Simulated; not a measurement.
# Na4Ag2Sb, HSE06: a self-consistent calculation at fixed positions

Program: an electronic-structure code (development build), plane waves with its own PAW datasets. The cell is a crystal's, with a point defect. It was generated, and needn't be a real material.

## Input

Lengths are in Å, energies in eV and positions fractional. Keys for the starting density, mixing and convergence are left out.

```yaml
crystal:
  lattice:
    - [4.607808, 3.697694, 0.017976]
    - [4.661187, -3.764916, 0.016391]
    - [-0.020673, -0.001201, -5.562606]
  atoms:
    - { symbol: Na, position: [0.683312, 0.984525, 0.755388] }
    - { symbol: Na, position: [0.350782, 0.017422, 0.255494] }
    - { symbol: Na, position: [0.972674, 0.678638, 0.24575] }
    - { symbol: Na, position: [0.031577, 0.314206, 0.737166] }
    - { symbol: Ag, position: [0.51972, 0.483337, 0.007381] }
    - { symbol: Ag, position: [0.503959, 0.473105, 0.509819] }
    - { symbol: Sb, position: [0.218124, 0.76216, 0.763277] }
kpoints:
  mp_grid: { grid: [2, 2, 2], shift: [0, 0, 0] }
magnetization:
  spin_polarized: false
scf:
  occupations: { method: cold, width: 0.0146 }
hamiltonian:
  pseudopotentials: { kind: paw }
  xc: hse06
basis:
  ecutwfc: 420
```

## Result

The hybrid ran on the mesh above. Its free energy and density were then corrected to a 3×3×3 mesh, by adding the change that a PBE run showed between the two meshes.

- Free energy: -27623.2352 eV per cell, -3946.1765 eV per atom (its zero depends on the PAW datasets)
- Valence electrons: 89
- k-points at the start of the run: 8
- Spin: not polarised

Electrons near each atom are the smooth valence density's integral over a sphere (radii in Å: Na 1.40, Ag 1.40, Sb 1.40). The spheres may overlap, only waves up to 11 Å⁻¹ are summed, and the values aren't ionic charges.

| Atom | Electrons |
|---|---|
| Na 1 | 8.26 |
| Na 2 | 8.22 |
| Na 3 | 8.23 |
| Na 4 | 8.25 |
| Ag 5 | 18.11 |
| Ag 6 | 18.12 |
| Sb 7 | 13.26 |

Long-wave Fourier components of the smooth valence density, as its integral over the cell times exp(-iG·r), in electrons:

| h k l | d, Å | Re | Im |
|---|---|---|---|
| 0 1 0 | 5.854 | -23.2 | 7.91 |
| 1 0 0 | 5.772 | -23.3 | -9.31 |
| 0 0 1 | 5.562 | 0.64 | 12.9 |
| 1 1 0 | 4.634 | 25.7 | 4.43 |
| 0 1 -1 | 4.041 | -0.91 | 1.66 |
| 0 1 1 | 4.024 | 1.07 | 3.63 |
| 1 0 -1 | 4.015 | -0.96 | -2.18 |
| 1 0 1 | 3.995 | 0.87 | 4.48 |
| 1 -1 0 | 3.731 | 8.75 | -8.38 |
| 1 1 -1 | 3.574 | 2.40 | -12.7 |
| 1 1 1 | 3.547 | 0.10 | 10.3 |
| 1 -1 -1 | 3.099 | 22.0 | 5.82 |
| 1 -1 1 | 3.098 | -23.4 | -7.66 |
| 0 2 0 | 2.927 | 19.5 | 7.39 |

This state isn't known to be the ground state.
